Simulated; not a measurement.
# HgAg2I3Be, a composed functional: a self-consistent calculation at fixed positions

Program: an electronic-structure code (development build), plane waves with its own PAW datasets. The cell is a crystal's, with a point defect. It was generated, and needn't be a real material.

## Input

Lengths are in Å, energies in eV and positions fractional. Keys for the starting density, mixing and convergence are left out.

```yaml
crystal:
  lattice:
    - [-0.014218, 5.886914, 0.003819]
    - [5.811334, -0.014218, -0.005067]
    - [2.903625, 2.932529, -5.854832]
  atoms:
    - { symbol: Hg, position: [0.000241, 0.996382, 0.995397] }
    - { symbol: Ag, position: [0.501122, 0.506429, 0.998054] }
    - { symbol: I, position: [0.36566, 0.397764, 0.728351] }
    - { symbol: Be, position: [0.62181, 0.116193, 0.248699] }
    - { symbol: I, position: [0.881949, 0.870025, 0.744232] }
    - { symbol: I, position: [0.123083, 0.618441, 0.266282] }
    - { symbol: Ag, position: [0.748648, 0.25088, 0.506234] }
kpoints:
  mp_grid: { grid: [4, 4, 3], shift: [0.5, 0.0, 0.5] }
magnetization:
  spin_polarized: false
scf:
  occupations: { method: fermi_dirac }
  lower_state_search: "off"
hamiltonian:
  pseudopotentials: { kind: paw }
  xc: { exchange: r2scan, correlation: pbesol }
basis:
  ecutwfc: 500
```

## Result

- Free energy: -51770.2046 eV per cell, -7395.7435 eV per atom (its zero depends on the PAW datasets)
- Energy extrapolated to zero smearing: -51770.1720 eV per cell
- Valence electrons: 111
- k-points at the start of the run: 24
- Spin: not polarised

Electrons near each atom are the smooth valence density's integral over a sphere (radii in Å: Hg 1.40, Ag 1.40, I 1.40, Be 1.31). The spheres may overlap, only waves up to 11 Å⁻¹ are summed, and the values aren't ionic charges.

| Atom | Electrons |
|---|---|
| Hg 1 | 18.86 |
| Ag 2 | 18.26 |
| I 3 | 15.29 |
| Be 4 | 1.31 |
| I 5 | 15.36 |
| I 6 | 15.31 |
| Ag 7 | 18.31 |

Long-wave Fourier components of the smooth valence density, as its integral over the cell times exp(-iG·r), in electrons:

| h k l | d, Å | Re | Im |
|---|---|---|---|
| 0 0 1 | 5.854 | 13.5 | 14.4 |
| 1 0 0 | 5.262 | 10.5 | 6.59 |
| 1 0 1 | 5.257 | -8.14 | -21.9 |
| 0 1 1 | 5.209 | 10.1 | 25.2 |
| 0 1 0 | 5.202 | -10.7 | -4.92 |
| 1 -1 0 | 4.146 | 26.8 | 1.91 |
| 1 1 1 | 4.126 | 3.62 | -0.82 |
| 1 -1 -1 | 3.387 | 41.2 | -33.3 |
| 1 -1 1 | 3.380 | 39.1 | 33.5 |
| 1 1 2 | 3.373 | 42.0 | -33.9 |
| 1 1 0 | 3.372 | 41.5 | 33.7 |
| 1 0 -1 | 3.255 | 6.78 | -5.26 |
| 1 0 2 | 3.251 | -7.40 | 24.2 |
| 0 1 2 | 3.243 | 4.51 | -20.3 |

This state isn't known to be the ground state.
